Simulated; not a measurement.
# Au4Cr4S8, revPBE +U: a self-consistent calculation at fixed positions

Program: an electronic-structure code (development build), plane waves with its own PAW datasets. The cell is strained, with displaced atoms. It was generated, and needn't be a real material.

## Input

Lengths are in Å, energies in eV and positions fractional. Keys for the starting density, mixing and convergence are left out.

```yaml
crystal:
  lattice:
    - [5.325394, 3.114629, 0.024736]
    - [-3.342811, 5.869941, -0.194154]
    - [0.228858, 3.815124, 6.855976]
  atoms:
    - { symbol: Au, position: [0.170598, 0.273679, 0.481641] }
    - { symbol: Au, position: [0.185343, 0.73167, 0.512613] }
    - { symbol: Au, position: [0.66357, 0.013363, 0.497972] }
    - { symbol: Au, position: [0.698896, 0.50829, 0.486741] }
    - { symbol: Cr, position: [0.172285, 0.270436, 0.978691] }
    - { symbol: Cr, position: [0.16927, 0.768936, 0.965255] }
    - { symbol: Cr, position: [0.622176, 0.960775, 0.00942] }
    - { symbol: Cr, position: [0.679323, 0.505543, 0.986959] }
    - { symbol: S, position: [0.022703, 0.117407, 0.830395] }
    - { symbol: S, position: [0.023462, 0.585053, 0.814503] }
    - { symbol: S, position: [0.554082, 0.855251, 0.772613] }
    - { symbol: S, position: [0.58533, 0.346562, 0.823699] }
    - { symbol: S, position: [0.237622, 0.435501, 0.167424] }
    - { symbol: S, position: [0.288366, 0.889962, 0.163926] }
    - { symbol: S, position: [0.740392, 0.131091, 0.196552] }
    - { symbol: S, position: [0.762206, 0.660453, 0.164136] }
  symmetry: { detect: false, time_reversal: true }
kpoints:
  mp_grid: { grid: [3, 3, 3], shift: [0.0, 0.5, 0.0] }
magnetization:
  spin_polarized: true
scf:
  occupations: { method: fermi_dirac }
  lower_state_search: "off"
hamiltonian:
  pseudopotentials: { kind: paw }
  xc: revpbe
  hubbard:
    projectors: all-electron-ortho-atomic
    sites: [{ species: Cr, l: d, u: 2.09, j: 0.61 }]
basis:
  ecutwfc: 420
```

## Result

- Free energy: -73397.5066 eV per cell, -4587.3442 eV per atom (its zero depends on the PAW datasets)
- Energy extrapolated to zero smearing: -73397.5027 eV per cell
- Valence electrons: 180
- k-points at the start of the run: 14
- Spin: collinear
- Total spin moment of the cell: about 0.0 μB

Electrons near each atom are the smooth valence density's integral over a sphere (radii in Å: Au 1.40, Cr 1.40, S 1.32). The spheres may overlap, only waves up to 11 Å⁻¹ are summed, and the values aren't ionic charges. The spin moments are the program's own, from other spheres that don't overlap.

| Atom | Electrons | Spin moment, μB |
|---|---|---|
| Au 1 | 17.92 | 0.00 |
| Au 2 | 17.99 | 0.00 |
| Au 3 | 18.55 | 0.00 |
| Au 4 | 17.92 | 0.00 |
| Cr 5 | 13.50 | -2.46 |
| Cr 6 | 13.56 | 2.47 |
| Cr 7 | 13.90 | -2.17 |
| Cr 8 | 13.88 | 2.30 |
| S 9 | 5.57 | 0.00 |
| S 10 | 5.95 | -0.01 |
| S 11 | 6.27 | -0.02 |
| S 12 | 5.63 | 0.02 |
| S 13 | 5.69 | -0.01 |
| S 14 | 5.72 | 0.02 |
| S 15 | 5.71 | 0.02 |
| S 16 | 5.75 | -0.01 |

Long-wave Fourier components of the smooth valence density, as its integral over the cell times exp(-iG·r), in electrons:

| h k l | d, Å | Re | Im |
|---|---|---|---|
| 0 0 1 | 6.936 | -0.94 | 3.25 |
| 0 1 0 | 6.209 | -5.35 | 3.79 |
| 0 1 1 | 5.934 | 0.13 | 2.69 |
| 1 0 0 | 5.900 | -1.57 | 0.99 |
| 1 0 1 | 5.327 | 0.49 | 1.33 |
| 1 1 1 | 4.536 | -0.84 | -1.96 |
| 1 -1 0 | 4.521 | -9.76 | 4.60 |
| 1 1 0 | 4.069 | -9.98 | -3.18 |
| 1 0 -1 | 3.960 | -4.03 | -4.41 |
| 0 1 -1 | 3.921 | 4.66 | 3.65 |
| 1 -1 -1 | 3.903 | 1.58 | -1.18 |
| 0 1 2 | 3.716 | 3.18 | -3.82 |
| 1 -1 1 | 3.682 | 7.26 | -5.72 |
| 1 1 2 | 3.572 | -1.99 | -1.52 |

This state isn't known to be the ground state.
